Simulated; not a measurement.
# B8W4, r2SCAN: a self-consistent calculation at fixed positions

Program: an electronic-structure code (development build), plane waves with its own PAW datasets. The cell matches entry 1510852 of the Crystallography Open Database, at 1.025 times its volume per atom.

## Input

Lengths are in Å, energies in eV and positions fractional. Keys for the starting density, mixing and convergence are left out.

```yaml
crystal:
  lattice:
    - [3.00791009, 0.0, 0.0]
    - [-1.50395504, 2.60492616, 0.0]
    - [0.0, 0.0, 13.99442999]
  atoms:
    - { symbol: B, position: [0.3333, 0.6667, 0.9757] }
    - { symbol: B, position: [0.6666, 0.3333, 0.4757] }
    - { symbol: B, position: [0.3333, 0.6667, 0.5243] }
    - { symbol: B, position: [0.6667, 0.3334, 0.0243] }
    - { symbol: B, position: [0.3333, 0.6667, 0.75] }
    - { symbol: B, position: [0.6666, 0.3333, 0.25] }
    - { symbol: B, position: [0.0, 0.0, 0.25] }
    - { symbol: B, position: [0.0, 0.0, 0.75] }
    - { symbol: W, position: [0.3333, 0.6667, 0.13759] }
    - { symbol: W, position: [0.6666, 0.3333, 0.63759] }
    - { symbol: W, position: [0.3333, 0.6667, 0.36241] }
    - { symbol: W, position: [0.6667, 0.3334, 0.86241] }
kpoints:
  mp_grid: { grid: [7, 7, 2], shift: [0.0, 0.0, 0.5] }
magnetization:
  spin_polarized: false
scf:
  occupations: { method: fermi_dirac }
  lower_state_search: "off"
hamiltonian:
  pseudopotentials: { kind: paw }
  xc: r2scan
basis:
  ecutwfc: 500
```

## Result

- Free energy: -42845.6006 eV per cell, -3570.4667 eV per atom (its zero depends on the PAW datasets)
- Energy extrapolated to zero smearing: -42845.5520 eV per cell
- Valence electrons: 80
- k-points at the start of the run: 49
- Spin: not polarised

Electrons near each atom are the smooth valence density's integral over a sphere (radii in Å: B 1.15, W 1.40). The spheres may overlap, only waves up to 11 Å⁻¹ are summed, and the values aren't ionic charges.

| Atom | Electrons |
|---|---|
| B 1 | 3.24 |
| B 2 | 3.24 |
| B 3 | 3.24 |
| B 4 | 3.24 |
| B 5 | 3.72 |
| B 6 | 3.72 |
| B 7 | 3.70 |
| B 8 | 3.70 |
| W 9 | 12.91 |
| W 10 | 12.91 |
| W 11 | 12.91 |
| W 12 | 12.91 |

Long-wave Fourier components of the smooth valence density, as its integral over the cell times exp(-iG·r), in electrons:

| h k l | d, Å | Re | Im |
|---|---|---|---|
| 0 0 2 | 6.997 | -8.09 | 0.00 |
| 0 0 4 | 3.499 | -20.3 | 0.00 |
| 1 0 0 | 2.605 | -13.4 | 0.00 |
| 1 -1 0 | 2.605 | -13.4 | 0.00 |
| 0 1 0 | 2.605 | -13.3 | 0.00 |
| 1 0 1 | 2.561 | -13.4 | 0.00 |
| 1 0 -1 | 2.561 | 13.4 | 0.00 |
| 1 -1 1 | 2.561 | 13.4 | 0.00 |
| 1 -1 -1 | 2.561 | -13.4 | 0.00 |
| 0 1 1 | 2.561 | 13.4 | 0.00 |
| 0 1 -1 | 2.561 | -13.4 | 0.00 |
| 1 0 2 | 2.441 | -1.02 | 0.00 |
| 1 0 -2 | 2.441 | -1.02 | 0.00 |
| 1 -1 2 | 2.441 | -1.02 | 0.00 |

This state isn't known to be the ground state.
